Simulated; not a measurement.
# SC, PBE: a self-consistent calculation at fixed positions

Program: an electronic-structure code (development build), plane waves with its own PAW datasets. The cell is a crystal's, with a point defect. It was generated, and needn't be a real material.

## Input

Lengths are in Å, energies in eV and positions fractional. Keys for the starting density, mixing and convergence are left out.

```yaml
crystal:
  lattice:
    - [0.027572, 2.426941, 2.421237]
    - [2.349469, 0.068187, 2.380622]
    - [2.404467, 2.441323, 0.01319]
  atoms:
    - { symbol: S, position: [0.520684, 0.492786, 0.511785] }
    - { symbol: C, position: [0.96867, 0.002764, 0.014539] }
kpoints:
  mp_grid: { grid: [6, 7, 6], shift: [0.5, 0.0, 0.5] }
magnetization:
  spin_polarized: false
scf:
  occupations: { method: fermi_dirac }
  lower_state_search: "off"
hamiltonian:
  pseudopotentials: { kind: paw }
  xc: pbe
basis:
  ecutwfc: 420
```

## Result

- Free energy: -1148.6090 eV per cell, -574.3045 eV per atom (its zero depends on the PAW datasets)
- Energy extrapolated to zero smearing: -1148.6009 eV per cell
- Valence electrons: 10
- k-points at the start of the run: 126
- Spin: not polarised

Electrons near each atom are the smooth valence density's integral over a sphere (radii in Å: S 1.32, C 1.06). The spheres may overlap, only waves up to 11 Å⁻¹ are summed, and the values aren't ionic charges.

| Atom | Electrons |
|---|---|
| S 1 | 5.06 |
| C 2 | 3.18 |

Long-wave Fourier components of the smooth valence density, as the integral over the cell of the density times exp(-iG·r), in electrons:

| h k l | d, Å | Re | Im |
|---|---|---|---|
| 1 1 1 | 2.796 | -0.17 | 0.50 |
| 0 0 1 | 2.776 | -0.19 | -0.02 |
| 1 0 0 | 2.753 | -0.18 | 0.63 |
| 0 1 0 | 2.692 | -0.13 | -0.12 |
| 1 0 1 | 2.398 | 3.06 | -0.16 |
| 1 1 0 | 2.394 | 3.05 | 0.14 |
| 0 1 1 | 2.362 | 2.96 | -0.20 |
| 2 1 1 | 1.714 | 0.91 | 0.07 |
| 1 1 2 | 1.713 | 0.94 | -0.08 |
| 1 0 -1 | 1.692 | 0.85 | 0.14 |
| 0 1 -1 | 1.675 | 0.85 | 0.07 |
| 1 2 1 | 1.671 | 0.82 | 0.01 |
| 1 -1 0 | 1.654 | 0.75 | 0.07 |
| 2 1 2 | 1.466 | 0.37 | -0.02 |

This state isn't known to be the ground state.
